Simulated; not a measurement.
# Te4In2Ag2, a composed functional: a self-consistent calculation at fixed positions

Program: an electronic-structure code (development build), plane waves with its own PAW datasets. The cell is disordered. It was generated, and needn't be a real material.

## Input

Lengths are in Å, energies in eV and positions fractional. Keys for the starting density, mixing and convergence are left out.

```yaml
crystal:
  lattice:
    - [6.852282, 0.85926, -0.806102]
    - [0.113629, 8.054418, 0.400881]
    - [-0.262035, -0.268955, 5.076948]
  atoms:
    - { symbol: Te, position: [0.457813, 0.420371, 0.447795] }
    - { symbol: Te, position: [0.66377, 0.889518, 0.532837] }
    - { symbol: Te, position: [0.56064, 0.641328, 0.970782] }
    - { symbol: Te, position: [0.099755, 0.788464, 0.872336] }
    - { symbol: In, position: [0.253109, 0.094848, 0.216279] }
    - { symbol: In, position: [0.988773, 0.570172, 0.346753] }
    - { symbol: Ag, position: [0.965693, 0.213224, 0.639752] }
    - { symbol: Ag, position: [0.673515, 0.158771, 0.05491] }
kpoints:
  mp_grid: { grid: [3, 3, 4], shift: [0.5, 0.5, 0.0] }
magnetization:
  spin_polarized: false
scf:
  occupations: { method: fermi_dirac, width: 0.0772 }
  lower_state_search: "off"
hamiltonian:
  pseudopotentials: { kind: paw }
  xc:
    exchange: { pbe: { weight: 1.0, kappa: 0.869, mu: 0.1021 } }
    correlation: lyp
basis:
  ecutwfc: 420
```

## Result

- Free energy: -53439.5343 eV per cell, -6679.9418 eV per atom (its zero depends on the PAW datasets)
- Energy extrapolated to zero smearing: -53439.4900 eV per cell
- Valence electrons: 128
- k-points at the start of the run: 19
- Spin: not polarised

Electrons near each atom are the smooth valence density's integral over a sphere (radii in Å: Te 1.40, In 1.40, Ag 1.40). The spheres may overlap, only waves up to 11 Å⁻¹ are summed, and the values aren't ionic charges.

| Atom | Electrons |
|---|---|
| Te 1 | 13.94 |
| Te 2 | 13.94 |
| Te 3 | 13.88 |
| Te 4 | 13.96 |
| In 5 | 11.26 |
| In 6 | 11.28 |
| Ag 7 | 17.81 |
| Ag 8 | 17.79 |

Long-wave Fourier components of the smooth valence density, as its integral over the cell times exp(-iG·r), in electrons:

| h k l | d, Å | Re | Im |
|---|---|---|---|
| 0 1 0 | 7.994 | 5.52 | -6.01 |
| 1 0 0 | 6.787 | -2.49 | 13.9 |
| 1 1 0 | 5.551 | 10.4 | 4.14 |
| 0 0 1 | 5.013 | -2.14 | -1.50 |
| 1 -1 0 | 4.865 | 1.48 | 7.94 |
| 1 0 -1 | 4.416 | -3.30 | -13.1 |
| 0 1 1 | 4.284 | -0.46 | 14.3 |
| 0 1 -1 | 4.211 | 15.8 | 3.82 |
| 0 2 0 | 3.997 | -14.4 | -20.8 |
| 1 1 -1 | 3.984 | 10.3 | -16.3 |
| 1 -1 -1 | 3.757 | 4.70 | -19.5 |
| 1 0 1 | 3.734 | -13.6 | 13.7 |
| 1 2 0 | 3.663 | -11.3 | -13.0 |
| 1 1 1 | 3.503 | 25.5 | 16.2 |

This state isn't known to be the ground state.
